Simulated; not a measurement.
# CaAuBi, PBE0 with spin-orbit coupling: a self-consistent calculation at fixed positions

Program: an electronic-structure code (development build), plane waves with its own PAW datasets. The cell is strained, with displaced atoms. It was generated, and needn't be a real material.

## Input

Lengths are in Å, energies in eV and positions fractional. Keys for the starting density, mixing and convergence are left out.

```yaml
crystal:
  lattice:
    - [0.017389, 3.483393, 3.404001]
    - [3.392878, 0.024906, 3.396485]
    - [3.371519, 3.454518, 0.046265]
  atoms:
    - { symbol: Ca, position: [0.972485, 0.028008, 0.971775] }
    - { symbol: Au, position: [0.259988, 0.206469, 0.25568] }
    - { symbol: Bi, position: [0.489689, 0.494254, 0.531848] }
kpoints:
  mp_grid: { grid: [3, 3, 3], shift: [0, 0, 0] }
magnetization:
  noncollinear: true
  spin_orbit: true
scf:
  occupations: { method: fermi_dirac, width: 0.0578 }
hamiltonian:
  pseudopotentials: { kind: paw_fr }
  xc: pbe0
basis:
  ecutwfc: 420
```

## Result

The hybrid ran on the mesh above. Its free energy and density were then corrected to a 5×5×5 mesh, by adding the change that a PBE run showed between the two meshes.

- Free energy: -27392.1150 eV per cell, -9130.7050 eV per atom (its zero depends on the PAW datasets)
- Valence electrons: 44
- k-points at the start of the run: 14
- Spin: spinor wavefunctions, with every site's spin moment under 0.01 μB

Electrons near each atom are the smooth valence density's integral over a sphere (radii in Å: Ca 1.40, Au 1.40, Bi 1.40). The spheres may overlap, only waves up to 11 Å⁻¹ are summed, and the values aren't ionic charges.

| Atom | Electrons |
|---|---|
| Ca 1 | 8.50 |
| Au 2 | 17.98 |
| Bi 3 | 13.00 |

Long-wave Fourier components of the smooth valence density, as the integral over the cell of the density times exp(-iG·r), in electrons:

| h k l | d, Å | Re | Im |
|---|---|---|---|
| 1 1 1 | 3.962 | -5.89 | 16.3 |
| 1 0 0 | 3.934 | -4.33 | -13.7 |
| 0 1 0 | 3.924 | 0.42 | -15.3 |
| 0 0 1 | 3.891 | -3.75 | -11.0 |
| 1 0 1 | 3.456 | 1.81 | 2.21 |
| 1 1 0 | 3.377 | 2.38 | -1.83 |
| 0 1 1 | 3.373 | 2.38 | -4.48 |
| 2 1 1 | 2.434 | 19.6 | 2.40 |
| 1 -1 0 | 2.416 | 19.0 | -1.36 |
| 1 1 2 | 2.413 | 19.1 | 1.12 |
| 1 2 1 | 2.400 | 18.7 | 3.64 |
| 0 1 -1 | 2.397 | 18.7 | 2.62 |
| 1 0 -1 | 2.373 | 19.1 | 1.24 |
| 2 1 2 | 2.086 | -0.70 | -4.43 |

This state isn't known to be the ground state.
